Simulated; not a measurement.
# Ge4Pt4Se4, PBE: a self-consistent calculation at fixed positions

Program: an electronic-structure code (development build), plane waves with its own PAW datasets. The cell is disordered. It was generated, and needn't be a real material.

## Input

Lengths are in Å, energies in eV and positions fractional. Keys for the starting density, mixing and convergence are left out.

```yaml
crystal:
  lattice:
    - [7.332854, -0.296302, 0.714235]
    - [-2.045348, 5.872104, -0.475468]
    - [-0.156601, -0.633714, 5.24747]
  atoms:
    - { symbol: Ge, position: [0.79132, 0.282853, 0.77862] }
    - { symbol: Ge, position: [0.921253, 0.945034, 0.741034] }
    - { symbol: Ge, position: [0.318702, 0.042738, 0.837497] }
    - { symbol: Ge, position: [0.179036, 0.287186, 0.547957] }
    - { symbol: Pt, position: [0.026431, 0.605183, 0.479885] }
    - { symbol: Pt, position: [0.871045, 0.15124, 0.215943] }
    - { symbol: Pt, position: [0.133962, 0.612788, 0.969884] }
    - { symbol: Pt, position: [0.413838, 0.489562, 0.173769] }
    - { symbol: Se, position: [0.582915, 0.861402, 0.547398] }
    - { symbol: Se, position: [0.544818, 0.464431, 0.680257] }
    - { symbol: Se, position: [0.348468, 0.999718, 0.332415] }
    - { symbol: Se, position: [0.805958, 0.689795, 0.152436] }
kpoints:
  mp_grid: { grid: [3, 3, 4], shift: [0.5, 0.5, 0.0] }
magnetization:
  spin_polarized: false
scf:
  occupations: { method: fermi_dirac }
  lower_state_search: "off"
hamiltonian:
  pseudopotentials: { kind: paw }
  xc: pbe
basis:
  ecutwfc: 420
```

## Result

- Free energy: -89145.2123 eV per cell, -7428.7677 eV per atom (its zero depends on the PAW datasets)
- Energy extrapolated to zero smearing: -89145.1041 eV per cell
- Valence electrons: 192
- k-points at the start of the run: 19
- Spin: not polarised

Electrons near each atom are the smooth valence density's integral over a sphere (radii in Å: Ge 1.40, Pt 1.40, Se 1.40). The spheres may overlap, only waves up to 11 Å⁻¹ are summed, and the values aren't ionic charges.

| Atom | Electrons |
|---|---|
| Ge 1 | 12.93 |
| Ge 2 | 12.96 |
| Ge 3 | 12.76 |
| Ge 4 | 12.99 |
| Pt 5 | 16.94 |
| Pt 6 | 16.84 |
| Pt 7 | 16.93 |
| Pt 8 | 16.86 |
| Se 9 | 15.09 |
| Se 10 | 15.05 |
| Se 11 | 15.04 |
| Se 12 | 14.94 |

Long-wave Fourier components of the smooth valence density, as the integral over the cell of the density times exp(-iG·r), in electrons:

| h k l | d, Å | Re | Im |
|---|---|---|---|
| 1 0 0 | 6.846 | 8.59 | -2.95 |
| 0 1 0 | 5.712 | -8.15 | 3.57 |
| 1 -1 0 | 5.480 | 1.48 | 1.25 |
| 0 0 1 | 5.203 | -11.6 | 3.82 |
| 0 1 -1 | 4.206 | -18.5 | -1.30 |
| 1 0 1 | 4.153 | 3.53 | 1.34 |
| 1 0 -1 | 4.131 | 10.6 | 1.72 |
| 1 -1 1 | 4.122 | 6.84 | -7.64 |
| 1 1 0 | 3.761 | -4.85 | 5.42 |
| 2 -1 0 | 3.566 | -35.6 | 14.2 |
| 0 1 1 | 3.565 | 1.54 | 6.84 |
| 1 -1 -1 | 3.500 | -9.10 | -7.55 |
| 2 0 0 | 3.423 | 1.76 | 22.6 |
| 1 1 -1 | 3.213 | 22.8 | 0.32 |

This state isn't known to be the ground state.
